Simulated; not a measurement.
# Ti2Co2Er2, r2SCAN: a self-consistent calculation at fixed positions

Program: an electronic-structure code (development build), plane waves with its own PAW datasets. The cell is a known structure type with other elements put in, at an estimated volume. It was generated, and needn't be a real material.

## Input

Lengths are in Å, energies in eV and positions fractional. Keys for the starting density, mixing and convergence are left out.

```yaml
crystal:
  lattice:
    - [3.797261, 0.0, 0.0]
    - [0.0, 3.797261, 0.0]
    - [0.0, 0.0, 7.141499]
  atoms:
    - { symbol: Ti, position: [0.75, 0.25, 0.0] }
    - { symbol: Ti, position: [0.25, 0.75, 0.0] }
    - { symbol: Co, position: [0.25, 0.25, 0.2491] }
    - { symbol: Co, position: [0.75, 0.75, 0.7509] }
    - { symbol: Er, position: [0.25, 0.25, 0.6569] }
    - { symbol: Er, position: [0.75, 0.75, 0.3431] }
kpoints:
  mp_grid: { grid: [5, 5, 3], shift: [0.0, 0.0, 0.0] }
magnetization:
  spin_polarized: false
scf:
  occupations: { method: fermi_dirac, width: 0.0102 }
hamiltonian:
  pseudopotentials: { kind: paw }
  xc: r2scan
basis:
  ecutwfc: 500
```

## Result

- Free energy: -39463.9797 eV per cell, -6577.3299 eV per atom (its zero depends on the PAW datasets)
- Energy extrapolated to zero smearing: -39463.9705 eV per cell
- Valence electrons: 102
- k-points at the start of the run: 38 (the crystal's symmetry wasn't imposed)
- Spin: not polarised

Electrons near each atom are the smooth valence density's integral over a sphere (radii in Å: Ti 1.40, Co 1.39, Er 1.40). The spheres may overlap, only waves up to 11 Å⁻¹ are summed, and the values aren't ionic charges.

| Atom | Electrons |
|---|---|
| Ti 1 | 11.14 |
| Ti 2 | 11.14 |
| Co 3 | 16.91 |
| Co 4 | 16.91 |
| Er 5 | 20.17 |
| Er 6 | 20.17 |

Long-wave Fourier components of the smooth valence density, as its integral over the cell times exp(-iG·r), in electrons:

| h k l | d, Å | Re | Im |
|---|---|---|---|
| 0 0 1 | 7.141 | -0.34 | 0.00 |
| 0 0 2 | 3.571 | -23.5 | 0.00 |
| 0 1 1 | 3.353 | -0.77 | 0.00 |
| 0 1 -1 | 3.353 | 0.76 | 0.00 |
| 1 0 1 | 3.353 | -0.76 | 0.00 |
| 1 0 -1 | 3.353 | 0.76 | 0.00 |
| 1 1 0 | 2.685 | -37.5 | 0.00 |
| 1 -1 0 | 2.685 | 37.5 | 0.00 |
| 0 1 2 | 2.601 | -24.5 | 0.00 |
| 0 1 -2 | 2.601 | 24.5 | 0.00 |
| 1 0 2 | 2.601 | -24.5 | 0.00 |
| 1 0 -2 | 2.601 | 24.5 | 0.00 |
| 1 1 1 | 2.513 | 26.3 | 0.00 |
| 1 1 -1 | 2.513 | 26.3 | -0.01 |

This state isn't known to be the ground state.
